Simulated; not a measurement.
# Nb2P2S2, r2SCAN0: a self-consistent calculation at fixed positions

Program: an electronic-structure code (development build), plane waves with its own PAW datasets. The cell is strained, with displaced atoms. It was generated, and needn't be a real material.

## Input

Lengths are in Å, energies in eV and positions fractional. Keys for the starting density, mixing and convergence are left out.

```yaml
crystal:
  lattice:
    - [0.015992, 0.023252, 4.705842]
    - [3.433143, -0.002628, 0.011636]
    - [1.704036, 5.832015, -2.317872]
  atoms:
    - { symbol: Nb, position: [0.611334, 0.921352, 0.224495], spin: 1.0 }
    - { symbol: Nb, position: [0.385671, 0.100347, 0.74234], spin: 1.0 }
    - { symbol: P, position: [0.244066, 0.469682, 0.021404], spin: 0.0 }
    - { symbol: P, position: [0.759166, 0.479294, 0.003322], spin: 0.0 }
    - { symbol: S, position: [0.217539, 0.781926, 0.407392], spin: 0.0 }
    - { symbol: S, position: [0.774817, 0.241208, 0.587397], spin: 0.0 }
kpoints:
  mp_grid: { grid: [3, 3, 2], shift: [0, 0, 0] }
magnetization:
  spin_polarized: true
scf:
  occupations: { method: fermi_dirac }
hamiltonian:
  pseudopotentials: { kind: paw }
  xc: r2scan0
basis:
  ecutwfc: 500
```

## Result

The hybrid ran on the mesh above. Its free energy and density were then corrected to a 4×6×3 mesh, by adding the change that an r2SCAN run showed between the two meshes.

- Free energy: -12459.2619 eV per cell, -2076.5436 eV per atom (its zero depends on the PAW datasets)
- Valence electrons: 48
- k-points at the start of the run: 10
- Spin: collinear, with every site's spin moment under 0.01 μB

Electrons near each atom are the smooth valence density's integral over a sphere (radii in Å: Nb 1.40, P 1.39, S 1.32). The spheres may overlap, only waves up to 11 Å⁻¹ are summed, and the values aren't ionic charges.

| Atom | Electrons |
|---|---|
| Nb 1 | 11.65 |
| Nb 2 | 11.41 |
| P 3 | 5.05 |
| P 4 | 5.11 |
| S 5 | 5.52 |
| S 6 | 5.53 |

Long-wave Fourier components of the smooth valence density, as the integral over the cell of the density times exp(-iG·r), in electrons:

| h k l | d, Å | Re | Im |
|---|---|---|---|
| 0 0 1 | 5.845 | 0.63 | -0.60 |
| 1 0 0 | 4.380 | -12.4 | -0.06 |
| 1 0 -1 | 4.350 | -9.11 | 1.25 |
| 0 1 0 | 3.295 | 9.13 | -1.59 |
| 0 1 1 | 3.292 | 6.93 | -0.24 |
| 1 0 1 | 3.016 | 4.22 | 0.83 |
| 1 0 -2 | 2.987 | 4.97 | -1.74 |
| 0 0 2 | 2.922 | -7.15 | -3.19 |
| 1 1 0 | 2.782 | -7.82 | 0.51 |
| 1 -1 -1 | 2.764 | -7.69 | 0.66 |
| 0 1 -1 | 2.578 | -9.80 | 0.62 |
| 0 1 2 | 2.574 | -14.0 | -1.14 |
| 1 1 1 | 2.517 | -2.09 | 0.15 |
| 1 1 -1 | 2.508 | -5.53 | 0.49 |

This state isn't known to be the ground state.
